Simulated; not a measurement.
# Ge2Zr2Se2, PBE: a self-consistent calculation at fixed positions

Program: an electronic-structure code (development build), plane waves with its own PAW datasets. The cell is disordered. It was generated, and needn't be a real material.

## Input

Lengths are in Å, energies in eV and positions fractional. Keys for the starting density, mixing and convergence are left out.

```yaml
crystal:
  lattice:
    - [5.099519, -0.316921, 0.601305]
    - [0.112806, 5.512029, -0.061498]
    - [-0.567479, 0.051999, 4.50613]
  atoms:
    - { symbol: Ge, position: [0.589858, 0.131739, 0.576244] }
    - { symbol: Ge, position: [0.975459, 0.660908, 0.107201] }
    - { symbol: Zr, position: [0.961414, 0.149778, 0.036584] }
    - { symbol: Zr, position: [0.46984, 0.475092, 0.152681] }
    - { symbol: Se, position: [0.287676, 0.807365, 0.730207] }
    - { symbol: Se, position: [0.871194, 0.514055, 0.600944] }
kpoints:
  mp_grid: { grid: [4, 3, 4], shift: [0.0, 0.0, 0.5] }
magnetization:
  spin_polarized: false
scf:
  occupations: { method: cold, width: 0.0864 }
  lower_state_search: "off"
hamiltonian:
  pseudopotentials: { kind: paw }
  xc: pbe
basis:
  ecutwfc: 420
```

## Result

- Free energy: -27895.2040 eV per cell, -4649.2007 eV per atom (its zero depends on the PAW datasets)
- Energy extrapolated to zero smearing: -27895.2055 eV per cell
- Valence electrons: 84
- k-points at the start of the run: 24
- Spin: not polarised

Electrons near each atom are the smooth valence density's integral over a sphere (radii in Å: Ge 1.40, Zr 1.40, Se 1.40). The spheres may overlap, only waves up to 11 Å⁻¹ are summed, and the values aren't ionic charges.

| Atom | Electrons |
|---|---|
| Ge 1 | 13.03 |
| Ge 2 | 13.33 |
| Zr 3 | 9.98 |
| Zr 4 | 9.98 |
| Se 5 | 15.16 |
| Se 6 | 15.25 |

Long-wave Fourier components of the smooth valence density, as its integral over the cell times exp(-iG·r), in electrons:

| h k l | d, Å | Re | Im |
|---|---|---|---|
| 0 1 0 | 5.508 | -11.0 | 6.59 |
| 1 0 0 | 5.140 | 7.87 | 5.40 |
| 0 0 1 | 4.542 | -0.35 | 10.2 |
| 1 -1 0 | 3.841 | -24.7 | -16.9 |
| 1 1 0 | 3.680 | 4.28 | 1.74 |
| 0 1 -1 | 3.509 | 3.11 | -3.14 |
| 0 1 1 | 3.500 | -6.39 | 14.1 |
| 1 0 -1 | 3.418 | 8.15 | -3.81 |
| 1 0 1 | 3.389 | 16.2 | -12.6 |
| 1 -1 -1 | 2.939 | 14.1 | 29.2 |
| 1 -1 1 | 2.926 | 20.3 | -13.9 |
| 1 1 -1 | 2.871 | -1.87 | -0.60 |
| 1 1 1 | 2.849 | 20.0 | 3.11 |
| 0 2 0 | 2.754 | 0.96 | -15.6 |

This state isn't known to be the ground state.
